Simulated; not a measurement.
# ThSi2Os2, r2SCAN: a self-consistent calculation at fixed positions

Program: an electronic-structure code (development build), plane waves with its own PAW datasets. The cell is a known structure type with other elements put in, at an estimated volume. It was generated, and needn't be a real material.

## Input

Lengths are in Å, energies in eV and positions fractional. Keys for the starting density, mixing and convergence are left out.

```yaml
crystal:
  lattice:
    - [0.0, 4.22573234, 0.0]
    - [4.22573234, 0.0, 0.0]
    - [2.11286617, 2.11286617, -4.94182768]
  atoms:
    - { symbol: Th, position: [0.0, 0.0, 0.0] }
    - { symbol: Si, position: [0.3726, 0.3726, 0.2548] }
    - { symbol: Si, position: [0.6274, 0.6274, 0.7452] }
    - { symbol: Os, position: [0.75, 0.25, 0.5] }
    - { symbol: Os, position: [0.25, 0.75, 0.5] }
kpoints:
  mp_grid: { grid: [5, 5, 4], shift: [0.5, 0.5, 0.0] }
magnetization:
  spin_polarized: false
scf:
  occupations: { method: fermi_dirac }
  lower_state_search: "off"
hamiltonian:
  pseudopotentials: { kind: paw }
  xc: r2scan
basis:
  ecutwfc: 500
```

## Result

- Free energy: -37322.0443 eV per cell, -7464.4089 eV per atom (its zero depends on the PAW datasets)
- Energy extrapolated to zero smearing: -37321.9998 eV per cell
- Valence electrons: 52
- k-points at the start of the run: 33
- Spin: not polarised

Electrons near each atom are the smooth valence density's integral over a sphere (radii in Å: Th 1.40, Si 1.40, Os 1.40). The spheres may overlap, only waves up to 11 Å⁻¹ are summed, and the values aren't ionic charges.

| Atom | Electrons |
|---|---|
| Th 1 | 8.50 |
| Si 2 | 3.99 |
| Si 3 | 3.99 |
| Os 4 | 15.12 |
| Os 5 | 15.12 |

Long-wave Fourier components of the smooth valence density, as its integral over the cell times exp(-iG·r), in electrons:

| h k l | d, Å | Re | Im |
|---|---|---|---|
| 0 0 1 | 4.942 | -18.4 | 0.00 |
| 0 1 0 | 3.885 | 3.22 | 0.00 |
| 0 1 1 | 3.885 | 3.22 | 0.00 |
| 1 0 0 | 3.885 | 3.22 | 0.00 |
| 1 0 1 | 3.885 | 3.22 | 0.00 |
| 1 1 1 | 2.988 | -12.3 | 0.00 |
| 1 -1 0 | 2.988 | -12.3 | 0.00 |
| 0 1 2 | 2.598 | 3.64 | 0.00 |
| 0 1 -1 | 2.598 | 3.64 | 0.00 |
| 1 0 2 | 2.598 | 3.64 | 0.00 |
| 1 0 -1 | 2.598 | 3.64 | 0.00 |
| 1 1 0 | 2.557 | 17.6 | 0.00 |
| 1 1 2 | 2.557 | 17.6 | 0.00 |
| 1 -1 1 | 2.557 | 17.6 | 0.00 |

This state isn't known to be the ground state.
